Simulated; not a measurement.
# S4Na6Au2, PBE: a self-consistent calculation at fixed positions

Program: an electronic-structure code (development build), plane waves with its own PAW datasets. The cell is strained, with displaced atoms. It was generated, and needn't be a real material.

## Input

Lengths are in Å, energies in eV and positions fractional. Keys for the starting density, mixing and convergence are left out.

```yaml
crystal:
  lattice:
    - [3.983356, 2.060225, 5.806837]
    - [-3.685617, 2.007843, 5.623374]
    - [0.103505, -4.362023, 5.831504]
  atoms:
    - { symbol: S, position: [0.135084, 0.127677, 0.141183] }
    - { symbol: S, position: [0.371881, 0.368317, 0.349447] }
    - { symbol: S, position: [0.856435, 0.862539, 0.865336] }
    - { symbol: S, position: [0.624135, 0.629341, 0.637265] }
    - { symbol: Na, position: [0.965103, 0.513986, 0.258744] }
    - { symbol: Na, position: [0.239822, 0.964567, 0.545859] }
    - { symbol: Na, position: [0.536819, 0.245717, 0.957724] }
    - { symbol: Na, position: [0.025217, 0.48542, 0.745219] }
    - { symbol: Na, position: [0.73973, 0.042509, 0.467249] }
    - { symbol: Na, position: [0.451044, 0.775647, 0.023877] }
    - { symbol: Au, position: [0.988441, 0.98784, 0.005611] }
    - { symbol: Au, position: [0.498382, 0.48679, 0.510466] }
kpoints:
  mp_grid: { grid: [3, 3, 3], shift: [0.5, 0.0, 0.0] }
magnetization:
  spin_polarized: false
scf:
  occupations: { method: fermi_dirac, width: 0.0919 }
  lower_state_search: "off"
hamiltonian:
  pseudopotentials: { kind: paw }
  xc: pbe
basis:
  ecutwfc: 420
```

## Result

- Free energy: -38836.1440 eV per cell, -3236.3453 eV per atom (its zero depends on the PAW datasets)
- Energy extrapolated to zero smearing: -38836.1440 eV per cell
- Valence electrons: 116
- k-points at the start of the run: 14
- Spin: not polarised

Electrons near each atom are the smooth valence density's integral over a sphere (radii in Å: S 1.32, Na 1.40, Au 1.40). The spheres may overlap, only waves up to 11 Å⁻¹ are summed, and the values aren't ionic charges.

| Atom | Electrons |
|---|---|
| S 1 | 5.32 |
| S 2 | 5.35 |
| S 3 | 5.41 |
| S 4 | 5.42 |
| Na 5 | 8.27 |
| Na 6 | 8.28 |
| Na 7 | 8.31 |
| Na 8 | 8.25 |
| Na 9 | 8.28 |
| Na 10 | 8.29 |
| Au 11 | 17.93 |
| Au 12 | 18.00 |

Long-wave Fourier components of the smooth valence density, as the integral over the cell of the density times exp(-iG·r), in electrons:

| h k l | d, Å | Re | Im |
|---|---|---|---|
| 1 0 0 | 6.224 | -0.40 | 1.01 |
| 0 0 1 | 6.065 | -0.22 | 1.65 |
| 0 1 0 | 5.990 | 0.99 | -0.46 |
| 1 1 1 | 5.746 | -1.81 | 1.57 |
| 1 0 1 | 5.358 | 19.9 | -1.75 |
| 0 1 1 | 5.192 | 20.4 | 1.77 |
| 1 1 0 | 5.049 | 20.8 | 3.32 |
| 1 -1 0 | 3.831 | 20.2 | -2.34 |
| 1 0 -1 | 3.749 | 22.3 | 2.40 |
| 0 1 -1 | 3.701 | 26.3 | 3.65 |
| 2 1 1 | 3.649 | 20.4 | 2.59 |
| 1 1 2 | 3.634 | 20.7 | -0.36 |
| 1 2 1 | 3.503 | 23.0 | 2.61 |
| 2 0 1 | 3.260 | 30.2 | 5.22 |

This state isn't known to be the ground state.
